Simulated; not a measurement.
# Al4C3, r2SCAN: a self-consistent calculation at fixed positions

Program: an electronic-structure code (development build), plane waves with its own PAW datasets. The cell matches entry 1540874 of the Crystallography Open Database, at 1.023 times its volume per atom.

## Input

Lengths are in Å, energies in eV and positions fractional. Keys for the starting density, mixing and convergence are left out.

```yaml
crystal:
  lattice:
    - [1.67724761, 0.96835984, 8.39043998]
    - [-1.67724761, 0.96835984, 8.39043998]
    - [0.0, -1.93671968, 8.39043998]
  atoms:
    - { symbol: Al, position: [0.128, 0.128, 0.128] }
    - { symbol: Al, position: [0.872, 0.872, 0.872] }
    - { symbol: C, position: [0.217, 0.217, 0.217] }
    - { symbol: C, position: [0.783, 0.783, 0.783] }
    - { symbol: Al, position: [0.293, 0.293, 0.293] }
    - { symbol: Al, position: [0.707, 0.707, 0.707] }
    - { symbol: C, position: [0.0, 0.0, 0.0] }
kpoints:
  mp_grid: { grid: [6, 6, 6], shift: [0.5, 0.5, 0.5] }
magnetization:
  spin_polarized: false
scf:
  occupations: { method: gaussian, width: 0.0193 }
  lower_state_search: "off"
hamiltonian:
  pseudopotentials: { kind: paw }
  xc: r2scan
basis:
  ecutwfc: 500
```

## Result

- Free energy: -2918.1213 eV per cell, -416.8745 eV per atom (its zero depends on the PAW datasets)
- Energy extrapolated to zero smearing: -2918.1213 eV per cell
- Valence electrons: 24
- k-points at the start of the run: 28
- Spin: not polarised

Electrons near each atom are the smooth valence density's integral over a sphere (radii in Å: Al 1.40, C 1.06). The spheres may overlap, only waves up to 11 Å⁻¹ are summed, and the values aren't ionic charges.

| Atom | Electrons |
|---|---|
| Al 1 | 2.98 |
| Al 2 | 2.98 |
| C 3 | 4.16 |
| C 4 | 4.16 |
| Al 5 | 2.62 |
| Al 6 | 2.62 |
| C 7 | 3.87 |

Long-wave Fourier components of the smooth valence density, as its integral over the cell times exp(-iG·r), in electrons:

| h k l | d, Å | Re | Im |
|---|---|---|---|
| 1 1 1 | 8.390 | -0.84 | 0.00 |
| 2 2 2 | 4.195 | 1.41 | 0.00 |
| 0 0 1 | 2.886 | 3.82 | 0.00 |
| 0 1 0 | 2.886 | 3.82 | 0.00 |
| 1 0 0 | 2.886 | 3.82 | 0.00 |
| 0 1 1 | 2.831 | -2.77 | 0.00 |
| 1 1 0 | 2.831 | -2.77 | 0.00 |
| 1 0 1 | 2.831 | -2.77 | 0.00 |
| 3 3 3 | 2.797 | 7.05 | 0.00 |
| 1 1 2 | 2.638 | 4.92 | 0.00 |
| 1 2 1 | 2.638 | 4.92 | 0.00 |
| 2 1 1 | 2.638 | 4.92 | 0.00 |
| 1 2 2 | 2.516 | 5.00 | 0.00 |
| 2 2 1 | 2.516 | 5.00 | 0.00 |

This state isn't known to be the ground state.
